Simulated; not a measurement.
# Zn2Al4O8, r2SCAN: a self-consistent calculation at fixed positions

Program: an electronic-structure code (development build), plane waves with its own PAW datasets. The cell is a slab in vacuum. It was generated, and needn't be a real material.

## Input

Lengths are in Å, energies in eV and positions fractional. Keys for the starting density, mixing and convergence are left out.

```yaml
crystal:
  lattice:
    - [5.730262, 0.0, 0.0]
    - [2.845989, -4.935404, 0.0]
    - [0.0, 0.0, 17.015719]
  atoms:
    - { symbol: Zn, position: [0.376283, 0.381867, 0.201195] }
    - { symbol: Zn, position: [0.027368, 0.035403, 0.134575] }
    - { symbol: Al, position: [0.525416, 0.519286, 0.027247] }
    - { symbol: Al, position: [0.686966, 0.709835, 0.159187] }
    - { symbol: Al, position: [0.030431, 0.543026, 0.024621] }
    - { symbol: Al, position: [0.551133, 0.025195, 0.029409] }
    - { symbol: O, position: [0.555118, 0.567169, 0.241976] }
    - { symbol: O, position: [0.037717, 0.069321, 0.242878] }
    - { symbol: O, position: [0.994045, 0.56515, 0.235757] }
    - { symbol: O, position: [0.836674, 0.415888, 0.09296] }
    - { symbol: O, position: [0.369406, 0.386381, 0.085853] }
    - { symbol: O, position: [0.860807, 0.853781, 0.08635] }
    - { symbol: O, position: [0.558797, 0.993439, 0.239771] }
    - { symbol: O, position: [0.407162, 0.858767, 0.094777] }
kpoints:
  mp_grid: { grid: [4, 4, 1], shift: [0.5, 0.5, 0.0] }
magnetization:
  spin_polarized: false
scf:
  occupations: { method: fermi_dirac, width: 0.0609 }
  lower_state_search: "off"
hamiltonian:
  pseudopotentials: { kind: paw }
  xc: r2scan
basis:
  ecutwfc: 500
```

## Result

- Free energy: -13355.6547 eV per cell, -953.9753 eV per atom (its zero depends on the PAW datasets)
- Energy extrapolated to zero smearing: -13355.6059 eV per cell
- Valence electrons: 84
- k-points at the start of the run: 8
- Spin: not polarised

Electrons near each atom are the smooth valence density's integral over a sphere (radii in Å: Zn 1.40, Al 1.40, O 0.95). The spheres may overlap, only waves up to 11 Å⁻¹ are summed, and the values aren't ionic charges.

| Atom | Electrons |
|---|---|
| Zn 1 | 11.71 |
| Zn 2 | 11.96 |
| Al 3 | 2.95 |
| Al 4 | 3.86 |
| Al 5 | 2.62 |
| Al 6 | 2.82 |
| O 7 | 5.45 |
| O 8 | 5.29 |
| O 9 | 5.42 |
| O 10 | 5.87 |
| O 11 | 5.87 |
| O 12 | 5.91 |
| O 13 | 5.42 |
| O 14 | 5.88 |

Long-wave Fourier components of the smooth valence density, as its integral over the cell times exp(-iG·r), in electrons:

| h k l | d, Å | Re | Im |
|---|---|---|---|
| 0 0 1 | 17.016 | 42.5 | -60.5 |
| 0 0 2 | 8.508 | -18.3 | -45.8 |
| 0 0 3 | 5.672 | -20.9 | -2.60 |
| 1 0 0 | 4.964 | -0.71 | -2.35 |
| 1 1 0 | 4.947 | 3.70 | 2.70 |
| 0 1 0 | 4.935 | -1.13 | -2.65 |
| 1 0 1 | 4.765 | -1.86 | 0.31 |
| 1 0 -1 | 4.765 | 4.34 | -1.05 |
| 1 1 1 | 4.751 | 4.84 | -2.39 |
| 1 1 -1 | 4.751 | 0.59 | 4.47 |
| 0 1 1 | 4.740 | -2.61 | 0.48 |
| 0 1 -1 | 4.740 | 4.11 | -1.19 |
| 1 0 2 | 4.288 | -0.06 | 0.64 |
| 1 0 -2 | 4.288 | 4.93 | 7.04 |

This state isn't known to be the ground state.
